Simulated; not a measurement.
# Ba2Pb2F12, PBE: a self-consistent calculation at fixed positions

Program: an electronic-structure code (development build), plane waves with its own PAW datasets. The cell is a slab in vacuum. It was generated, and needn't be a real material.

## Input

Lengths are in Å, energies in eV and positions fractional. Keys for the starting density, mixing and convergence are left out.

```yaml
crystal:
  lattice:
    - [5.464566, 0.0, 0.0]
    - [0.128362, 7.120948, 0.0]
    - [0.0, 0.0, 22.67631925]
  atoms:
    - { symbol: Ba, position: [0.594969, 0.990787, 0.54555797] }
    - { symbol: Ba, position: [0.441693, 0.699577, 0.4043546] }
    - { symbol: Pb, position: [0.987798, 0.160061, 0.40216437] }
    - { symbol: Pb, position: [0.02627, 0.482912, 0.53754092] }
    - { symbol: F, position: [0.863176, 0.229314, 0.49166532] }
    - { symbol: F, position: [0.86363, 0.737013, 0.59225322] }
    - { symbol: F, position: [0.195295, 0.427125, 0.45369314] }
    - { symbol: F, position: [0.195841, 0.545118, 0.62515963] }
    - { symbol: F, position: [0.772161, 0.310202, 0.58727106] }
    - { symbol: F, position: [0.778129, 0.644703, 0.4826364] }
    - { symbol: F, position: [0.290011, 0.686108, 0.51846336] }
    - { symbol: F, position: [0.296507, 0.2961, 0.55317198] }
    - { symbol: F, position: [0.283368, 0.946261, 0.61662235] }
    - { symbol: F, position: [0.268409, 0.048563, 0.44842299] }
    - { symbol: F, position: [0.717228, 0.003515, 0.42473558] }
    - { symbol: F, position: [0.74517, 0.416552, 0.37484038] }
kpoints:
  mp_grid: { grid: [4, 3, 1], shift: [0.5, 0.5, 0.0] }
magnetization:
  spin_polarized: false
scf:
  occupations: { method: fermi_dirac }
  lower_state_search: "off"
hamiltonian:
  pseudopotentials: { kind: paw }
  xc: pbe
efield:
  axis: 3
  dipole_correction: true
  amplitude: -0.04
basis:
  ecutwfc: 420
```

## Result

- Free energy: -45413.7160 eV per cell, -2838.3572 eV per atom (its zero depends on the PAW datasets)
- Energy extrapolated to zero smearing: -45413.4836 eV per cell
- Valence electrons: 132
- k-points at the start of the run: 6
- Spin: not polarised

Electrons near each atom are the smooth valence density's integral over a sphere (radii in Å: Ba 1.40, Pb 1.40, F 0.96). The spheres may overlap, only waves up to 11 Å⁻¹ are summed, and the values aren't ionic charges.

| Atom | Electrons |
|---|---|
| Ba 1 | 7.38 |
| Ba 2 | 7.32 |
| Pb 3 | 12.26 |
| Pb 4 | 12.08 |
| F 5 | 6.73 |
| F 6 | 6.55 |
| F 7 | 6.71 |
| F 8 | 6.45 |
| F 9 | 6.61 |
| F 10 | 6.69 |
| F 11 | 6.70 |
| F 12 | 6.68 |
| F 13 | 6.48 |
| F 14 | 6.72 |
| F 15 | 6.78 |
| F 16 | 6.65 |

Long-wave Fourier components of the smooth valence density, as the integral over the cell of the density times exp(-iG·r), in electrons:

| h k l | d, Å | Re | Im |
|---|---|---|---|
| 0 0 1 | 22.676 | -116 | -0.54 |
| 0 0 2 | 11.338 | 74.7 | 0.45 |
| 0 0 3 | 7.559 | -26.5 | 0.37 |
| 0 1 0 | 7.121 | -9.93 | -9.46 |
| 0 1 1 | 6.794 | 1.51 | 3.97 |
| 0 1 -1 | 6.794 | 16.2 | 13.1 |
| 0 1 2 | 6.030 | 4.00 | 2.89 |
| 0 1 -2 | 6.030 | -17.1 | -14.8 |
| 0 0 4 | 5.669 | -10.2 | -1.43 |
| 1 0 0 | 5.464 | 17.7 | -1.46 |
| 1 0 1 | 5.312 | -7.07 | 2.13 |
| 1 0 -1 | 5.312 | -24.4 | 0.62 |
| 0 1 3 | 5.183 | -2.76 | -9.84 |
| 0 1 -3 | 5.183 | 13.5 | 14.6 |

This state isn't known to be the ground state.
